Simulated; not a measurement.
# EuGaSiAl2, r2SCAN: a self-consistent calculation at fixed positions

Program: an electronic-structure code (development build), plane waves with its own PAW datasets. The cell is a crystal's, with a point defect. It was generated, and needn't be a real material.

## Input

Lengths are in Å, energies in eV and positions fractional. Keys for the starting density, mixing and convergence are left out.

```yaml
crystal:
  lattice:
    - [2.168912, 3.6007, 0.007514]
    - [-2.173641, 3.603431, 0.042003]
    - [-0.05988, 0.049636, 7.301782]
  atoms:
    - { symbol: Eu, position: [0.99433, 0.013651, 0.990945] }
    - { symbol: Ga, position: [0.308852, 0.335231, 0.275729] }
    - { symbol: Si, position: [0.66848, 0.66618, 0.74473] }
    - { symbol: Al, position: [0.306693, 0.323422, 0.62147] }
    - { symbol: Al, position: [0.648585, 0.680856, 0.354411] }
kpoints:
  mp_grid: { grid: [5, 5, 3], shift: [0.5, 0.5, 0.0] }
magnetization:
  spin_polarized: false
scf:
  occupations: { method: fermi_dirac }
  lower_state_search: standard
hamiltonian:
  pseudopotentials: { kind: paw }
  xc: r2scan
basis:
  ecutwfc: 500
```

## Result

- Free energy: -14284.5941 eV per cell, -2856.9188 eV per atom (its zero depends on the PAW datasets)
- Energy extrapolated to zero smearing: -14284.5256 eV per cell
- Valence electrons: 40
- k-points at the start of the run: 38
- Spin: not polarised

Electrons near each atom are the smooth valence density's integral over a sphere (radii in Å: Eu 1.40, Ga 1.40, Si 1.40, Al 1.40). The spheres may overlap, only waves up to 11 Å⁻¹ are summed, and the values aren't ionic charges.

| Atom | Electrons |
|---|---|
| Eu 1 | 14.66 |
| Ga 2 | 12.33 |
| Si 3 | 3.33 |
| Al 4 | 2.02 |
| Al 5 | 2.03 |

Long-wave Fourier components of the smooth valence density, as its integral over the cell times exp(-iG·r), in electrons:

| h k l | d, Å | Re | Im |
|---|---|---|---|
| 0 0 1 | 7.301 | 9.94 | -8.09 |
| 0 1 0 | 3.721 | 4.29 | -8.16 |
| 1 0 0 | 3.717 | 5.79 | -7.65 |
| 0 0 2 | 3.650 | -0.46 | 4.38 |
| 1 1 0 | 3.602 | 2.94 | 5.75 |
| 0 1 1 | 3.343 | 3.14 | 5.24 |
| 1 0 -1 | 3.321 | 20.7 | -1.57 |
| 1 0 1 | 3.303 | 2.07 | 5.41 |
| 0 1 -1 | 3.287 | 19.8 | -4.24 |
| 1 1 1 | 3.248 | 19.5 | 3.94 |
| 1 1 -1 | 3.213 | 3.76 | -7.32 |
| 0 1 2 | 2.633 | 14.9 | 5.12 |
| 1 0 -2 | 2.613 | 9.41 | 7.11 |
| 1 0 2 | 2.596 | 13.6 | 7.03 |

This state isn't known to be the ground state.
